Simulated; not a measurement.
# RbS, PBE: a self-consistent calculation at fixed positions

Program: an electronic-structure code (development build), plane waves with its own PAW datasets. The cell is strained, with displaced atoms. It was generated, and needn't be a real material.

## Input

Lengths are in Å, energies in eV and positions fractional. Keys for the starting density, mixing and convergence are left out.

```yaml
crystal:
  lattice:
    - [4.639352, 0.001402, -0.001442]
    - [1.638929, 4.355527, 0.001268]
    - [1.636657, 1.138414, 4.206374]
  atoms:
    - { symbol: Rb, position: [0.022682, 0.044343, 0.984379] }
    - { symbol: S, position: [0.501636, 0.504138, 0.561241] }
kpoints:
  mp_grid: { grid: [4, 4, 4], shift: [0.5, 0.5, 0.5] }
magnetization:
  spin_polarized: false
scf:
  occupations: { method: gaussian, width: 0.0815 }
  lower_state_search: "off"
hamiltonian:
  pseudopotentials: { kind: paw }
  xc: pbe
basis:
  ecutwfc: 420
```

## Result

- Free energy: -4169.9028 eV per cell, -2084.9514 eV per atom (its zero depends on the PAW datasets)
- Energy extrapolated to zero smearing: -4169.8827 eV per cell
- Valence electrons: 15
- k-points at the start of the run: 32
- Spin: not polarised

Electrons near each atom are the smooth valence density's integral over a sphere (radii in Å: Rb 1.40, S 1.32). The spheres may overlap, only waves up to 11 Å⁻¹ are summed, and the values aren't ionic charges.

| Atom | Electrons |
|---|---|
| Rb 1 | 7.45 |
| S 2 | 5.00 |

Long-wave Fourier components of the smooth valence density, as the integral over the cell of the density times exp(-iG·r), in electrons:

| h k l | d, Å | Re | Im |
|---|---|---|---|
| 0 0 1 | 4.206 | 2.02 | 2.09 |
| 0 1 0 | 4.204 | 1.53 | -1.49 |
| 1 0 0 | 4.193 | 1.69 | -0.78 |
| 1 1 1 | 3.505 | 1.70 | -0.22 |
| 0 1 1 | 3.460 | 7.82 | -2.19 |
| 1 1 0 | 3.453 | 7.73 | -2.10 |
| 1 0 1 | 3.450 | 7.89 | -1.48 |
| 0 1 -1 | 2.647 | 5.05 | -0.59 |
| 1 0 -1 | 2.646 | 5.17 | -0.11 |
| 1 -1 0 | 2.644 | 5.36 | 0.50 |
| 1 1 2 | 2.282 | 3.48 | -1.56 |
| 1 2 1 | 2.282 | 3.37 | -2.05 |
| 2 1 1 | 2.276 | 3.53 | -1.72 |
| 1 1 -1 | 2.240 | 1.11 | -1.66 |

This state isn't known to be the ground state.
